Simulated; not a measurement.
# Cs2Y2Cd2Se6, r2SCAN: a self-consistent calculation at fixed positions

Program: an electronic-structure code (development build), plane waves with its own PAW datasets. The cell is a known structure type with other elements put in, at an estimated volume, with no exact symmetry. It was generated, and needn't be a real material.

## Input

Lengths are in Å, energies in eV and positions fractional. Keys for the starting density, mixing and convergence are left out.

```yaml
crystal:
  lattice:
    - [4.05921524, -0.02642436, 0.01361816]
    - [2.07891737, -7.68384061, 0.00796711]
    - [-0.03554802, 0.00161996, -10.6366243]
  atoms:
    - { symbol: Cs, position: [0.769598, 0.525683, 0.767606] }
    - { symbol: Cs, position: [0.241, 0.47792, 0.258763] }
    - { symbol: "Y", position: [0.967342, 0.982232, 0.99529] }
    - { symbol: "Y", position: [0.015915, 0.989718, 0.473718] }
    - { symbol: Cd, position: [0.524673, 0.088983, 0.769451] }
    - { symbol: Cd, position: [0.53832, 0.882083, 0.241789] }
    - { symbol: Se, position: [0.422579, 0.236831, 0.952243] }
    - { symbol: Se, position: [0.562717, 0.765529, 0.454533] }
    - { symbol: Se, position: [0.657595, 0.727554, 0.059963] }
    - { symbol: Se, position: [0.355458, 0.238232, 0.552662] }
    - { symbol: Se, position: [0.027338, 0.860771, 0.752896] }
    - { symbol: Se, position: [0.954639, 0.118496, 0.23643] }
kpoints:
  mp_grid: { grid: [5, 3, 2], shift: [0.5, 0.5, 0.0] }
magnetization:
  spin_polarized: false
scf:
  occupations: { method: fermi_dirac }
  lower_state_search: "off"
hamiltonian:
  pseudopotentials: { kind: paw }
  xc: r2scan
basis:
  ecutwfc: 500
```

## Result

- Free energy: -68512.2050 eV per cell, -5709.3504 eV per atom (its zero depends on the PAW datasets)
- Energy extrapolated to zero smearing: -68512.2050 eV per cell
- Valence electrons: 176
- k-points at the start of the run: 16
- Spin: not polarised

Electrons near each atom are the smooth valence density's integral over a sphere (radii in Å: Cs 1.40, Y 1.40, Cd 1.40, Se 1.40). The spheres may overlap, only waves up to 11 Å⁻¹ are summed, and the values aren't ionic charges.

| Atom | Electrons |
|---|---|
| Cs 1 | 6.73 |
| Cs 2 | 6.72 |
| Y 3 | 8.95 |
| Y 4 | 8.97 |
| Cd 5 | 19.16 |
| Cd 6 | 19.12 |
| Se 7 | 15.37 |
| Se 8 | 15.34 |
| Se 9 | 15.33 |
| Se 10 | 15.12 |
| Se 11 | 15.30 |
| Se 12 | 15.23 |

Long-wave Fourier components of the smooth valence density, as its integral over the cell times exp(-iG·r), in electrons:

| h k l | d, Å | Re | Im |
|---|---|---|---|
| 0 0 1 | 10.636 | 5.17 | -1.87 |
| 0 1 0 | 7.670 | 56.1 | 5.67 |
| 0 1 -1 | 6.222 | -16.8 | -1.60 |
| 0 1 1 | 6.221 | 17.2 | -0.67 |
| 0 0 2 | 5.318 | -12.9 | 2.95 |
| 0 1 -2 | 4.371 | -20.0 | -7.36 |
| 0 1 2 | 4.370 | -15.7 | 0.47 |
| 1 1 0 | 3.937 | -26.3 | 5.47 |
| 1 0 0 | 3.911 | -29.4 | 7.73 |
| 0 2 0 | 3.835 | -20.8 | -1.50 |
| 1 1 -1 | 3.700 | 32.9 | 9.64 |
| 1 1 1 | 3.684 | -34.7 | 7.26 |
| 1 0 -1 | 3.679 | -8.21 | 12.5 |
| 1 0 1 | 3.663 | 8.42 | 11.8 |

This state isn't known to be the ground state.
